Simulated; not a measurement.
# RhLa2Bi8, r2SCAN: a self-consistent calculation at fixed positions

Program: an electronic-structure code (development build), plane waves with its own PAW datasets. The cell is a known structure type with other elements put in, at an estimated volume. It was generated, and needn't be a real material.

## Input

Lengths are in Å, energies in eV and positions fractional. Keys for the starting density, mixing and convergence are left out.

```yaml
crystal:
  lattice:
    - [4.908717, 0.0, 0.0]
    - [0.0, 4.908717, 0.0]
    - [0.0, 0.0, 12.897658]
  atoms:
    - { symbol: Rh, position: [0.0, 0.0, 0.0] }
    - { symbol: La, position: [0.0, 0.0, 0.30627] }
    - { symbol: La, position: [0.0, 0.0, 0.69373] }
    - { symbol: Bi, position: [0.5, 0.0, 0.5] }
    - { symbol: Bi, position: [0.0, 0.5, 0.5] }
    - { symbol: Bi, position: [0.5, 0.0, 0.11788] }
    - { symbol: Bi, position: [0.0, 0.5, 0.11788] }
    - { symbol: Bi, position: [0.5, 0.0, 0.88212] }
    - { symbol: Bi, position: [0.0, 0.5, 0.88212] }
    - { symbol: Bi, position: [0.5, 0.5, 0.30368] }
    - { symbol: Bi, position: [0.5, 0.5, 0.69632] }
kpoints:
  mp_grid: { grid: [4, 4, 2], shift: [0.5, 0.5, 0.0] }
magnetization:
  spin_polarized: false
scf:
  occupations: { method: gaussian, width: 0.1265 }
  lower_state_search: "off"
hamiltonian:
  pseudopotentials: { kind: paw }
  xc: r2scan
basis:
  ecutwfc: 500
```

## Result

- Free energy: -118236.9825 eV per cell, -10748.8166 eV per atom (its zero depends on the PAW datasets)
- Energy extrapolated to zero smearing: -118236.9626 eV per cell
- Valence electrons: 159
- k-points at the start of the run: 6
- Spin: not polarised

Electrons near each atom are the smooth valence density's integral over a sphere (radii in Å: Rh 1.40, La 1.40, Bi 1.40). The spheres may overlap, only waves up to 11 Å⁻¹ are summed, and the values aren't ionic charges.

| Atom | Electrons |
|---|---|
| Rh 1 | 16.27 |
| La 2 | 8.19 |
| La 3 | 8.19 |
| Bi 4 | 12.87 |
| Bi 5 | 12.87 |
| Bi 6 | 12.90 |
| Bi 7 | 12.90 |
| Bi 8 | 12.90 |
| Bi 9 | 12.90 |
| Bi 10 | 12.89 |
| Bi 11 | 12.89 |

Long-wave Fourier components of the smooth valence density, as its integral over the cell times exp(-iG·r), in electrons:

| h k l | d, Å | Re | Im |
|---|---|---|---|
| 0 0 1 | 12.898 | 13.6 | 0.00 |
| 0 0 2 | 6.449 | 12.6 | 0.00 |
| 0 1 0 | 4.909 | 5.44 | 0.00 |
| 1 0 0 | 4.909 | 5.44 | 0.00 |
| 0 1 1 | 4.588 | 16.5 | 0.00 |
| 0 1 -1 | 4.588 | 16.5 | 0.00 |
| 1 0 1 | 4.588 | 16.5 | 0.00 |
| 1 0 -1 | 4.588 | 16.5 | 0.00 |
| 0 0 3 | 4.299 | -4.51 | 0.00 |
| 0 1 2 | 3.906 | 19.9 | 0.00 |
| 0 1 -2 | 3.906 | 19.9 | 0.00 |
| 1 0 2 | 3.906 | 19.9 | 0.00 |
| 1 0 -2 | 3.906 | 19.9 | 0.00 |
| 1 1 0 | 3.471 | -14.6 | 0.00 |

This state isn't known to be the ground state.
